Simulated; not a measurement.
# PrHgRh3Se3, a composed functional: a self-consistent calculation at fixed positions

Program: an electronic-structure code (development build), plane waves with its own PAW datasets. The cell is a stack of two films. It was generated, and needn't be a real material.

## Input

Lengths are in Å, energies in eV and positions fractional. Keys for the starting density, mixing and convergence are left out.

```yaml
crystal:
  lattice:
    - [3.759293, -0.038649, -0.00405]
    - [0.038649, -3.771341, -0.004495]
    - [-0.015662, 0.017382, 14.467299]
  atoms:
    - { symbol: Pr, position: [0.768683, 0.319614, 0.077453] }
    - { symbol: Hg, position: [0.245021, 0.936989, 0.206222] }
    - { symbol: Rh, position: [0.810087, 0.978268, 0.368687] }
    - { symbol: Rh, position: [0.786084, 0.001853, 0.594019] }
    - { symbol: Rh, position: [0.78714, 0.997708, 0.809519] }
    - { symbol: Se, position: [0.303913, 0.340848, 0.472768] }
    - { symbol: Se, position: [0.198852, 0.54391, 0.722787] }
    - { symbol: Se, position: [0.282187, 0.483957, 0.933157] }
kpoints:
  mp_grid: { grid: [5, 5, 2], shift: [0.0, 0.0, 0.5] }
magnetization:
  spin_polarized: false
scf:
  occupations: { method: fermi_dirac }
  lower_state_search: "off"
hamiltonian:
  pseudopotentials: { kind: paw }
  xc: { exchange: { b88: 0.79, slater: 0.21 }, correlation: pbe }
basis:
  ecutwfc: 420
```

## Result

- Free energy: -56158.9163 eV per cell, -7019.8645 eV per atom (its zero depends on the PAW datasets)
- Energy extrapolated to zero smearing: -56158.5463 eV per cell
- Valence electrons: 132
- k-points at the start of the run: 25
- Spin: not polarised

Electrons near each atom are the smooth valence density's integral over a sphere (radii in Å: Pr 1.40, Hg 1.40, Rh 1.40, Se 1.40). The spheres may overlap, only waves up to 11 Å⁻¹ are summed, and the values aren't ionic charges.

| Atom | Electrons |
|---|---|
| Pr 1 | 10.43 |
| Hg 2 | 18.60 |
| Rh 3 | 15.73 |
| Rh 4 | 15.67 |
| Rh 5 | 15.78 |
| Se 6 | 14.66 |
| Se 7 | 14.67 |
| Se 8 | 14.90 |

Long-wave Fourier components of the smooth valence density, as its integral over the cell times exp(-iG·r), in electrons:

| h k l | d, Å | Re | Im |
|---|---|---|---|
| 0 0 1 | 14.467 | -6.55 | 7.09 |
| 0 0 2 | 7.234 | -6.27 | 4.22 |
| 0 0 3 | 4.822 | -10.8 | -4.24 |
| 0 1 0 | 3.771 | 17.1 | -7.51 |
| 1 0 0 | 3.759 | 8.96 | -6.74 |
| 0 1 -1 | 3.651 | -14.6 | 20.5 |
| 0 1 1 | 3.647 | -16.7 | -14.1 |
| 1 0 -1 | 3.640 | 3.33 | -12.3 |
| 1 0 1 | 3.636 | -8.15 | -5.31 |
| 0 0 4 | 3.617 | 1.43 | 10.8 |
| 0 1 -2 | 3.347 | -21.8 | -18.2 |
| 0 1 2 | 3.341 | -19.1 | -23.6 |
| 1 0 -2 | 3.338 | -8.48 | 3.99 |
| 1 0 2 | 3.332 | -11.3 | 1.23 |

This state isn't known to be the ground state.
